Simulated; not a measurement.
# KI, PBE: a self-consistent calculation at fixed positions

Program: an electronic-structure code (development build), plane waves with its own PAW datasets. The cell matches entry 9008654 of the Crystallography Open Database, at 0.973 times its volume per atom.

## Input

Lengths are in Å, energies in eV and positions fractional. Keys for the starting density, mixing and convergence are left out.

```yaml
crystal:
  lattice:
    - [0.0, 3.500158, 3.500158]
    - [3.500158, 0.0, 3.500158]
    - [3.500158, 3.500158, 0.0]
  atoms:
    - { symbol: K, position: [0.0, 0.0, 0.0] }
    - { symbol: I, position: [0.5, 0.5, 0.5] }
kpoints:
  mp_grid: { grid: [5, 5, 5], shift: [0.0, 0.0, 0.0] }
magnetization:
  spin_polarized: false
scf:
  occupations: { method: methfessel_paxton, width: 0.0715 }
  lower_state_search: "off"
hamiltonian:
  pseudopotentials: { kind: paw }
  xc: pbe
basis:
  ecutwfc: 420
```

## Result

- Free energy: -9053.6781 eV per cell, -4526.8390 eV per atom (its zero depends on the PAW datasets)
- Energy extrapolated to zero smearing: -9053.6781 eV per cell
- Valence electrons: 26
- k-points at the start of the run: 10
- Spin: not polarised

Electrons near each atom are the smooth valence density's integral over a sphere (radii in Å: K 1.40, I 1.40). The spheres may overlap, only waves up to 11 Å⁻¹ are summed, and the values aren't ionic charges.

| Atom | Electrons |
|---|---|
| K 1 | 7.83 |
| I 2 | 15.16 |

Long-wave Fourier components of the smooth valence density, as its integral over the cell times exp(-iG·r), in electrons:

| h k l | d, Å | Re | Im |
|---|---|---|---|
| 0 0 1 | 4.042 | -6.34 | 0.00 |
| 0 1 0 | 4.042 | -6.34 | 0.00 |
| 1 0 0 | 4.042 | -6.34 | 0.00 |
| 1 1 1 | 4.042 | -6.34 | 0.00 |
| 0 1 1 | 3.500 | 17.2 | 0.00 |
| 1 0 1 | 3.500 | 17.2 | 0.00 |
| 1 1 0 | 3.500 | 17.2 | 0.00 |
| 0 1 -1 | 2.475 | 12.5 | 0.00 |
| 1 0 -1 | 2.475 | 12.5 | 0.00 |
| 1 1 2 | 2.475 | 12.5 | 0.00 |
| 1 2 1 | 2.475 | 12.5 | 0.00 |
| 1 -1 0 | 2.475 | 12.5 | 0.00 |
| 2 1 1 | 2.475 | 12.5 | 0.00 |
| 0 1 2 | 2.111 | -3.63 | 0.00 |

This state isn't known to be the ground state.
